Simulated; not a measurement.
# SrF3Pb, r2SCAN with spin-orbit coupling: a self-consistent calculation at fixed positions

Program: an electronic-structure code (development build), plane waves with its own PAW datasets. The cell is a known structure type with other elements put in, then strained and with its atoms displaced. It was generated, and needn't be a real material.

## Input

Lengths are in Å, energies in eV and positions fractional. Keys for the starting density, mixing and convergence are left out.

```yaml
crystal:
  lattice:
    - [4.412637, 0.013134, -0.030478]
    - [0.013134, 4.460014, 0.023847]
    - [-0.030478, 0.023847, 4.522432]
  atoms:
    - { symbol: Sr, position: [0.503747, 0.49903, 0.523306] }
    - { symbol: F, position: [0.503981, 0.984268, 0.956271] }
    - { symbol: F, position: [0.000302, 0.506875, 0.997189] }
    - { symbol: F, position: [0.990791, 0.992436, 0.553719] }
    - { symbol: Pb, position: [0.011824, 0.015792, 0.004065] }
kpoints:
  mp_grid: { grid: [4, 4, 4], shift: [0.0, 0.0, 0.5] }
magnetization:
  noncollinear: true
  spin_orbit: true
scf:
  occupations: { method: cold, width: 0.022 }
hamiltonian:
  pseudopotentials: { kind: paw_fr }
  xc: r2scan
basis:
  ecutwfc: 500
```

## Result

- Free energy: -17868.7569 eV per cell, -3573.7514 eV per atom (its zero depends on the PAW datasets)
- Energy extrapolated to zero smearing: -17868.7569 eV per cell
- Valence electrons: 45
- k-points at the start of the run: 32
- Spin: spinor wavefunctions, with every site's spin moment under 0.01 μB

Electrons near each atom are the smooth valence density's integral over a sphere (radii in Å: Sr 1.40, F 0.96, Pb 1.40). The spheres may overlap, only waves up to 11 Å⁻¹ are summed, and the values aren't ionic charges.

| Atom | Electrons |
|---|---|
| Sr 1 | 7.92 |
| F 2 | 6.76 |
| F 3 | 6.75 |
| F 4 | 6.78 |
| Pb 5 | 12.29 |

Long-wave Fourier components of the smooth valence density, as its integral over the cell times exp(-iG·r), in electrons:

| h k l | d, Å | Re | Im |
|---|---|---|---|
| 0 0 1 | 4.522 | 10.3 | 4.52 |
| 0 1 0 | 4.460 | 9.91 | 0.15 |
| 1 0 0 | 4.412 | 9.95 | -0.08 |
| 0 1 1 | 3.192 | 6.94 | 2.05 |
| 1 0 -1 | 3.180 | 7.81 | -0.31 |
| 0 1 -1 | 3.159 | 7.38 | -2.52 |
| 1 1 0 | 3.146 | 6.95 | -1.01 |
| 1 0 1 | 3.137 | 7.29 | -1.45 |
| 1 -1 0 | 3.127 | 7.06 | 0.57 |
| 1 -1 -1 | 2.593 | -11.9 | 0.07 |
| 1 1 -1 | 2.585 | -12.0 | -2.20 |
| 1 1 1 | 2.580 | -12.2 | -1.13 |
| 1 -1 1 | 2.552 | -12.1 | 1.15 |
| 0 0 2 | 2.261 | 20.1 | -1.57 |

This state isn't known to be the ground state.
